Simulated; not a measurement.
# Co2, PBE: a self-consistent calculation at fixed positions

Program: an electronic-structure code (development build), plane waves with its own PAW datasets. The cell is a known structure type with other elements put in, at an estimated volume. It was generated, and needn't be a real material.

## Input

Lengths are in Å, energies in eV and positions fractional. Keys for the starting density, mixing and convergence are left out.

```yaml
crystal:
  lattice:
    - [2.56675018, 0.0, 0.0]
    - [0.0, 2.56675018, 0.0]
    - [0.0, 0.0, 3.62993292]
  atoms:
    - { symbol: Co, position: [0.0, 0.0, 0.0], spin: 2.96, spin_axis: [0.0, 0.0, 1.0] }
    - { symbol: Co, position: [0.5, 0.5, 0.5], spin: 2.96, spin_axis: [0.86603, 0.0, -0.5] }
kpoints:
  mp_grid: { grid: [7, 7, 5], shift: [0.0, 0.0, 0.0] }
magnetization:
  noncollinear: true
  spin_orbit: false
scf:
  occupations: { method: gaussian, width: 0.0592 }
hamiltonian:
  pseudopotentials: { kind: paw }
  xc: pbe
basis:
  ecutwfc: 420
```

## Result

The moments were held by a constraint that the input above leaves out: spin_locking {"lock_directions": true}.

- Free energy: -10251.7001 eV per cell, -5125.8501 eV per atom (its zero depends on the PAW datasets)
- Energy extrapolated to zero smearing: -10251.6955 eV per cell
- Valence electrons: 34
- k-points at the start of the run: 30
- Spin: spinor wavefunctions
- Total spin moment of the cell: about (1.2, 0.0, 0.7) μB

Electrons near each atom are the smooth valence density's integral over a sphere (radii in Å: Co 1.39). The spheres may overlap, only waves up to 11 Å⁻¹ are summed, and the values aren't ionic charges. The spin moments are the program's own, under a smooth weight round each atom that overlaps its neighbours', so an atom can show some of a neighbour's spin and they needn't add up to the total.

| Atom | Electrons | Spin moment (x, y, z), μB |
|---|---|---|
| Co 1 | 16.81 | 0.00, 0.00, 1.34 |
| Co 2 | 16.81 | 1.16, 0.00, -0.67 |

Long-wave Fourier components of the smooth valence density, as its integral over the cell times exp(-iG·r), in electrons:

| h k l | d, Å | Re | Im |
|---|---|---|---|
| 0 1 1 | 2.096 | 19.8 | 0.00 |
| 0 1 -1 | 2.096 | 19.8 | 0.00 |
| 1 0 1 | 2.096 | 19.8 | 0.00 |
| 1 0 -1 | 2.096 | 19.8 | 0.00 |
| 0 0 2 | 1.815 | 17.4 | 0.00 |
| 1 1 0 | 1.815 | 17.4 | 0.00 |
| 1 -1 0 | 1.815 | 17.4 | 0.00 |
| 1 1 2 | 1.283 | 11.4 | 0.00 |
| 1 1 -2 | 1.283 | 11.4 | 0.00 |
| 1 -1 2 | 1.283 | 11.4 | 0.00 |
| 1 -1 -2 | 1.283 | 11.4 | 0.00 |
| 0 2 0 | 1.283 | 11.4 | 0.00 |
| 2 0 0 | 1.283 | 11.4 | 0.00 |
| 0 1 3 | 1.095 | 8.50 | 0.00 |
